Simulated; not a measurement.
# OsGa4, a composed functional: a self-consistent calculation at fixed positions

Program: an electronic-structure code (development build), plane waves with its own PAW datasets. The cell is a crystal's, with a point defect. It was generated, and needn't be a real material.

## Input

Lengths are in Å, energies in eV and positions fractional. Keys for the starting density, mixing and convergence are left out.

```yaml
crystal:
  lattice:
    - [-0.08149, 4.690039, 0.086539]
    - [-0.013921, -2.265172, 4.400971]
    - [4.176109, 2.274171, -0.00824]
  atoms:
    - { symbol: Os, position: [0.973499, 0.964819, 0.97893] }
    - { symbol: Ga, position: [0.644388, 0.980004, 0.695042] }
    - { symbol: Ga, position: [0.38249, 0.983207, 0.312327] }
    - { symbol: Ga, position: [0.575448, 0.515927, 0.842879] }
    - { symbol: Ga, position: [0.9477, 0.517055, 0.124009] }
kpoints:
  mp_grid: { grid: [5, 4, 4], shift: [0.0, 0.0, 0.0] }
magnetization:
  spin_polarized: false
scf:
  occupations: { method: fermi_dirac, width: 0.0286 }
  lower_state_search: "off"
hamiltonian:
  pseudopotentials: { kind: paw }
  xc: { exchange: r2scan, correlation: pbe }
basis:
  ecutwfc: 500
```

## Result

- Free energy: -26552.9083 eV per cell, -5310.5817 eV per atom (its zero depends on the PAW datasets)
- Energy extrapolated to zero smearing: -26552.9046 eV per cell
- Valence electrons: 68
- k-points at the start of the run: 42
- Spin: not polarised

Electrons near each atom are the smooth valence density's integral over a sphere (radii in Å: Os 1.40, Ga 1.40). The spheres may overlap, only waves up to 11 Å⁻¹ are summed, and the values aren't ionic charges.

| Atom | Electrons |
|---|---|
| Os 1 | 14.99 |
| Ga 2 | 12.28 |
| Ga 3 | 12.15 |
| Ga 4 | 12.35 |
| Ga 5 | 12.31 |

Long-wave Fourier components of the smooth valence density, as its integral over the cell times exp(-iG·r), in electrons:

| h k l | d, Å | Re | Im |
|---|---|---|---|
| 0 1 0 | 4.441 | 11.9 | 7.44 |
| 0 0 1 | 4.214 | 17.6 | 3.17 |
| 1 0 0 | 3.828 | -2.12 | 11.0 |
| 1 0 1 | 3.704 | 2.04 | -5.07 |
| 1 -1 0 | 3.702 | -1.99 | -5.77 |
| 1 -1 1 | 3.649 | 0.89 | 11.9 |
| 0 1 -1 | 3.094 | -8.49 | 2.43 |
| 0 1 1 | 3.022 | -9.58 | 2.62 |
| 1 1 0 | 2.462 | -5.67 | -3.67 |
| 1 1 1 | 2.410 | -0.40 | 10.8 |
| 1 0 -1 | 2.382 | 24.0 | 14.4 |
| 1 -2 1 | 2.366 | 1.53 | -5.45 |
| 1 -2 0 | 2.363 | -4.41 | 7.47 |
| 2 -1 1 | 2.343 | 5.05 | -3.82 |

This state isn't known to be the ground state.
